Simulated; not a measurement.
# Cu4Sc4O8, PBE +U: a self-consistent calculation at fixed positions

Program: an electronic-structure code (development build), plane waves with its own PAW datasets. The cell matches entry 4000156 of the Crystallography Open Database, at 1.014 times its volume per atom.

## Input

Lengths are in Å, energies in eV and positions fractional. Keys for the starting density, mixing and convergence are left out.

```yaml
crystal:
  lattice:
    - [3.22916049, 0.0, 0.0]
    - [-3.22916049, 5.59307956, 0.0]
    - [0.0, 0.0, 11.4372714]
  atoms:
    - { symbol: Cu, position: [0.3333, 0.33335, 0.25] }
    - { symbol: Cu, position: [0.3333, 0.83335, 0.25] }
    - { symbol: Cu, position: [0.6666, 0.16665, 0.75] }
    - { symbol: Cu, position: [0.6666, 0.66665, 0.75] }
    - { symbol: Sc, position: [0.0, 0.0, 0.5] }
    - { symbol: Sc, position: [0.0, 0.5, 0.5] }
    - { symbol: Sc, position: [0.0, 0.0, 0.0] }
    - { symbol: Sc, position: [0.0, 0.5, 0.0] }
    - { symbol: O, position: [0.3333, 0.33335, 0.08928] }
    - { symbol: O, position: [0.3333, 0.83335, 0.08928] }
    - { symbol: O, position: [0.6666, 0.16665, 0.58928] }
    - { symbol: O, position: [0.6666, 0.66665, 0.58928] }
    - { symbol: O, position: [0.3333, 0.33335, 0.41072] }
    - { symbol: O, position: [0.3333, 0.83335, 0.41072] }
    - { symbol: O, position: [0.6667, 0.1667, 0.91072] }
    - { symbol: O, position: [0.6667, 0.6667, 0.91072] }
kpoints:
  mp_grid: { grid: [6, 3, 2], shift: [0.0, 0.5, 0.5] }
magnetization:
  spin_polarized: true
scf:
  occupations: { method: fermi_dirac, width: 0.028 }
hamiltonian:
  pseudopotentials: { kind: paw }
  xc: pbe
  hubbard:
    projectors: all-electron-ortho-atomic
    sites: [{ species: Cu, l: d, u_eff: 3.6 }]
basis:
  ecutwfc: 420
```

## Result

- Free energy: -39599.5600 eV per cell, -2474.9725 eV per atom (its zero depends on the PAW datasets)
- Energy extrapolated to zero smearing: -39599.5600 eV per cell
- Valence electrons: 168
- k-points at the start of the run: 18
- Spin: collinear, with every site's spin moment under 0.01 μB

Electrons near each atom are the smooth valence density's integral over a sphere (radii in Å: Cu 1.40, Sc 1.40, O 0.95). The spheres may overlap, only waves up to 11 Å⁻¹ are summed, and the values aren't ionic charges.

| Atom | Electrons |
|---|---|
| Cu 1 | 19.00 |
| Cu 2 | 19.00 |
| Cu 3 | 19.00 |
| Cu 4 | 19.00 |
| Sc 5 | 9.93 |
| Sc 6 | 9.93 |
| Sc 7 | 9.93 |
| Sc 8 | 9.93 |
| O 9 | 5.76 |
| O 10 | 5.76 |
| O 11 | 5.76 |
| O 12 | 5.76 |
| O 13 | 5.76 |
| O 14 | 5.76 |
| O 15 | 5.76 |
| O 16 | 5.76 |

Long-wave Fourier components of the smooth valence density, as its integral over the cell times exp(-iG·r), in electrons:

| h k l | d, Å | Re | Im |
|---|---|---|---|
| 0 0 2 | 5.719 | -14.2 | 0.00 |
| 0 0 4 | 2.859 | 59.8 | 0.00 |
| 0 2 0 | 2.796 | -21.8 | 0.00 |
| 1 0 0 | 2.796 | -21.8 | -0.01 |
| 1 -2 0 | 2.796 | -21.8 | -0.01 |
| 0 2 1 | 2.716 | 63.5 | 0.00 |
| 0 2 -1 | 2.716 | -63.5 | 0.00 |
| 1 0 1 | 2.716 | -63.5 | -0.02 |
| 1 0 -1 | 2.716 | 63.5 | 0.02 |
| 1 -2 1 | 2.716 | 63.5 | 0.02 |
| 1 -2 -1 | 2.716 | -63.5 | -0.02 |
| 0 2 2 | 2.512 | 41.1 | 0.00 |
| 0 2 -2 | 2.512 | 41.1 | 0.00 |
| 1 0 2 | 2.512 | 41.2 | 0.01 |

This state isn't known to be the ground state.
